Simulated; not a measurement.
# Ti2Cl6Rb2, r2SCAN +U: a self-consistent calculation at fixed positions

Program: an electronic-structure code (development build), plane waves with its own PAW datasets. The cell is a known structure type with other elements put in, at an estimated volume. It was generated, and needn't be a real material.

## Input

Lengths are in Å, energies in eV and positions fractional. Keys for the starting density, mixing and convergence are left out.

```yaml
crystal:
  lattice:
    - [0.0, 5.1679009, 5.1679009]
    - [5.1679009, 0.0, 5.1679009]
    - [5.1679009, 5.1679009, 0.0]
  symmetry: { detect: false, time_reversal: true }
  atoms:
    - { symbol: Ti, position: [0.0, 0.0, 0.0], spin: 2.0 }
    - { symbol: Ti, position: [0.5, 0.5, 0.5], spin: -2.0 }
    - { symbol: Cl, position: [0.75, 0.25, 0.25] }
    - { symbol: Cl, position: [0.25, 0.75, 0.75] }
    - { symbol: Cl, position: [0.25, 0.75, 0.25] }
    - { symbol: Cl, position: [0.75, 0.25, 0.75] }
    - { symbol: Cl, position: [0.25, 0.25, 0.75] }
    - { symbol: Cl, position: [0.75, 0.75, 0.25] }
    - { symbol: Rb, position: [0.25, 0.25, 0.25] }
    - { symbol: Rb, position: [0.75, 0.75, 0.75] }
kpoints:
  mp_grid: { grid: [3, 3, 3], shift: [0.0, 0.0, 0.0] }
magnetization:
  spin_polarized: true
scf:
  occupations: { method: fermi_dirac, width: 0.0476 }
hamiltonian:
  pseudopotentials: { kind: paw }
  xc: r2scan
  hubbard:
    projectors: all-electron-ortho-atomic
    sites: [{ species: Ti, l: d, u_eff: 3.09 }]
basis:
  ecutwfc: 500
```

## Result

- Free energy: -18083.8133 eV per cell, -1808.3813 eV per atom (its zero depends on the PAW datasets)
- Energy extrapolated to zero smearing: -18083.8133 eV per cell
- Valence electrons: 84
- k-points at the start of the run: 14
- Spin: collinear
- Total spin moment of the cell: about 0.0 μB

Electrons near each atom are the smooth valence density's integral over a sphere (radii in Å: Ti 1.40, Cl 1.28, Rb 1.40). The spheres may overlap, only waves up to 11 Å⁻¹ are summed, and the values aren't ionic charges. The spin moments are the program's own, from other spheres that don't overlap.

| Atom | Electrons | Spin moment, μB |
|---|---|---|
| Ti 1 | 10.59 | 1.62 |
| Ti 2 | 10.59 | -1.62 |
| Cl 3 | 6.28 | 0.00 |
| Cl 4 | 6.28 | 0.00 |
| Cl 5 | 6.28 | 0.00 |
| Cl 6 | 6.28 | 0.00 |
| Cl 7 | 6.28 | 0.00 |
| Cl 8 | 6.28 | 0.00 |
| Rb 9 | 7.44 | 0.00 |
| Rb 10 | 7.44 | 0.00 |

Long-wave Fourier components of the smooth valence density, as the integral over the cell of the density times exp(-iG·r), in electrons:

| h k l | d, Å | Re | Im |
|---|---|---|---|
| 0 1 1 | 5.168 | 17.5 | 0.00 |
| 1 0 1 | 5.168 | 17.5 | 0.00 |
| 1 1 0 | 5.168 | 17.5 | 0.00 |
| 0 1 -1 | 3.654 | 17.8 | 0.00 |
| 1 0 -1 | 3.654 | 17.9 | 0.00 |
| 1 1 2 | 3.654 | 17.8 | 0.00 |
| 1 2 1 | 3.654 | 17.7 | 0.00 |
| 1 -1 0 | 3.654 | 17.8 | 0.00 |
| 2 1 1 | 3.654 | 17.8 | 0.00 |
| 0 1 2 | 3.116 | 0.04 | 0.00 |
| 0 2 1 | 3.116 | -0.05 | 0.00 |
| 1 0 2 | 3.116 | 0.08 | 0.00 |
| 1 1 -1 | 3.116 | 0.04 | 0.00 |
| 1 2 0 | 3.116 | 0.05 | 0.00 |

This state isn't known to be the ground state.
